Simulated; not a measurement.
# B7N8, PBE: a self-consistent calculation at fixed positions

Program: an electronic-structure code (development build), plane waves with its own PAW datasets. The cell is a crystal's, with a point defect. It was generated, and needn't be a real material.

## Input

Lengths are in Å, energies in eV and positions fractional. Keys for the starting density, mixing and convergence are left out.

```yaml
crystal:
  lattice:
    - [0.0, 3.64394379, 3.64394379]
    - [3.64394379, 0.0, 3.64394379]
    - [3.64394379, 3.64394379, 0.0]
  atoms:
    - { symbol: B, position: [0.0, 0.0, 0.5] }
    - { symbol: B, position: [0.0, 0.5, 0.0] }
    - { symbol: B, position: [0.0, 0.5, 0.5] }
    - { symbol: B, position: [0.5, 0.0, 0.0] }
    - { symbol: B, position: [0.5, 0.0, 0.5] }
    - { symbol: B, position: [0.5, 0.5, 0.0] }
    - { symbol: B, position: [0.5, 0.5, 0.5] }
    - { symbol: "N", position: [0.135775902, 0.135775902, 0.135775902], spin: 0.75 }
    - { symbol: "N", position: [0.135775902, 0.135775902, 0.592672293], spin: 0.75 }
    - { symbol: "N", position: [0.135775902, 0.592672293, 0.135775902], spin: 0.75 }
    - { symbol: "N", position: [0.125, 0.625, 0.625] }
    - { symbol: "N", position: [0.592672293, 0.135775902, 0.135775902], spin: 0.75 }
    - { symbol: "N", position: [0.625, 0.125, 0.625] }
    - { symbol: "N", position: [0.625, 0.625, 0.125] }
    - { symbol: "N", position: [0.625, 0.625, 0.625] }
kpoints:
  mp_grid: { grid: [4, 4, 4], shift: [0.0, 0.0, 0.0] }
magnetization:
  spin_polarized: true
scf:
  occupations: { method: fermi_dirac }
hamiltonian:
  pseudopotentials: { kind: paw }
  xc: pbe
basis:
  ecutwfc: 420
```

## Result

- Free energy: -4175.1046 eV per cell, -278.3403 eV per atom (its zero depends on the PAW datasets)
- Energy extrapolated to zero smearing: -4175.0620 eV per cell
- Valence electrons: 61
- k-points at the start of the run: 8
- Spin: collinear
- Total spin moment of the cell: about 1.4 μB

Electrons near each atom are the smooth valence density's integral over a sphere (radii in Å: B 1.15, N 1.02). The spheres may overlap, only waves up to 11 Å⁻¹ are summed, and the values aren't ionic charges. The spin moments are the program's own, from other spheres that don't overlap.

| Atom | Electrons | Spin moment, μB |
|---|---|---|
| B 1 | 4.31 | 0.00 |
| B 2 | 4.31 | 0.00 |
| B 3 | 4.31 | 0.00 |
| B 4 | 4.31 | 0.00 |
| B 5 | 4.31 | 0.00 |
| B 6 | 4.31 | 0.00 |
| B 7 | 4.18 | 0.00 |
| N 8 | 5.21 | 0.23 |
| N 9 | 5.21 | 0.23 |
| N 10 | 5.21 | 0.23 |
| N 11 | 5.44 | 0.01 |
| N 12 | 5.21 | 0.23 |
| N 13 | 5.44 | 0.01 |
| N 14 | 5.44 | 0.01 |
| N 15 | 5.44 | 0.01 |

Long-wave Fourier components of the smooth valence density, as the integral over the cell of the density times exp(-iG·r), in electrons:

| h k l | d, Å | Re | Im |
|---|---|---|---|
| 0 0 1 | 4.208 | -3.03 | -1.17 |
| 0 1 0 | 4.208 | -3.03 | -1.17 |
| 1 0 0 | 4.208 | -3.03 | -1.17 |
| 1 1 1 | 4.208 | -3.03 | 1.17 |
| 0 1 1 | 3.644 | -3.68 | 0.00 |
| 1 0 1 | 3.644 | -3.68 | 0.00 |
| 1 1 0 | 3.644 | -3.68 | 0.00 |
| 0 1 -1 | 2.577 | -0.78 | 0.00 |
| 1 0 -1 | 2.577 | -0.78 | 0.00 |
| 1 1 2 | 2.577 | -0.78 | 0.00 |
| 1 2 1 | 2.577 | -0.78 | 0.00 |
| 1 -1 0 | 2.577 | -0.78 | 0.00 |
| 2 1 1 | 2.577 | -0.78 | 0.00 |
| 0 1 2 | 2.197 | -0.70 | 0.47 |

This state isn't known to be the ground state.
